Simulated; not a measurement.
# O3Cu2Sr, r2SCAN +U: a self-consistent calculation at fixed positions

Program: an electronic-structure code (development build), plane waves with its own PAW datasets. The cell matches entry 4124613 of the Crystallography Open Database, at 1.021 times its volume per atom.

## Input

Lengths are in Å, energies in eV and positions fractional. Keys for the starting density, mixing and convergence are left out.

```yaml
crystal:
  lattice:
    - [1.9790757, 5.82093821, 0.0]
    - [1.9790757, -5.82093821, 0.0]
    - [0.0, 0.0, -3.516455]
  atoms:
    - { symbol: O, position: [0.5, 0.5, 0.0] }
    - { symbol: Cu, position: [0.3342, 0.6658, 0.0] }
    - { symbol: Cu, position: [0.6658, 0.3342, 0.0] }
    - { symbol: O, position: [0.1699, 0.8301, 0.0] }
    - { symbol: O, position: [0.8301, 0.1699, 0.0] }
    - { symbol: Sr, position: [0.0, 0.0, 0.5] }
kpoints:
  mp_grid: { grid: [5, 5, 5], shift: [0.5, 0.5, 0.5] }
magnetization:
  spin_polarized: true
scf:
  occupations: { method: fermi_dirac }
hamiltonian:
  pseudopotentials: { kind: paw }
  xc: r2scan
  hubbard:
    projectors: all-electron-ortho-atomic
    sites: [{ species: Cu, l: d, u_eff: 1.19 }]
basis:
  ecutwfc: 500
```

## Result

- Free energy: -18524.0977 eV per cell, -3087.3496 eV per atom (its zero depends on the PAW datasets)
- Energy extrapolated to zero smearing: -18524.0842 eV per cell
- Valence electrons: 66
- k-points at the start of the run: 27
- Spin: collinear
- Total spin moment of the cell: about -1.2 μB

Electrons near each atom are the smooth valence density's integral over a sphere (radii in Å: O 0.95, Cu 1.40, Sr 1.40). The spheres may overlap, only waves up to 11 Å⁻¹ are summed, and the values aren't ionic charges. The spin moments are the program's own, from other spheres that don't overlap.

| Atom | Electrons | Spin moment, μB |
|---|---|---|
| O 1 | 5.70 | -0.04 |
| Cu 2 | 19.08 | -0.42 |
| Cu 3 | 19.08 | -0.42 |
| O 4 | 5.68 | -0.16 |
| O 5 | 5.68 | -0.16 |
| Sr 6 | 8.11 | 0.00 |

Long-wave Fourier components of the smooth valence density, as its integral over the cell times exp(-iG·r), in electrons:

| h k l | d, Å | Re | Im |
|---|---|---|---|
| 1 -1 0 | 5.821 | -9.70 | 0.00 |
| 0 1 0 | 3.748 | -10.2 | 0.00 |
| 1 0 0 | 3.748 | -10.2 | 0.00 |
| 0 0 1 | 3.517 | 40.0 | 0.00 |
| 1 -1 1 | 3.010 | -19.1 | 0.00 |
| 1 -1 -1 | 3.010 | -19.1 | 0.00 |
| 2 -2 0 | 2.910 | -9.60 | 0.00 |
| 1 -2 0 | 2.771 | 19.2 | 0.00 |
| 2 -1 0 | 2.771 | 19.2 | 0.00 |
| 0 1 1 | 2.564 | -17.5 | 0.00 |
| 0 1 -1 | 2.564 | -17.5 | 0.00 |
| 1 0 1 | 2.564 | -17.5 | 0.00 |
| 1 0 -1 | 2.564 | -17.5 | 0.00 |
| 2 -2 1 | 2.242 | -15.4 | 0.00 |

This state isn't known to be the ground state.
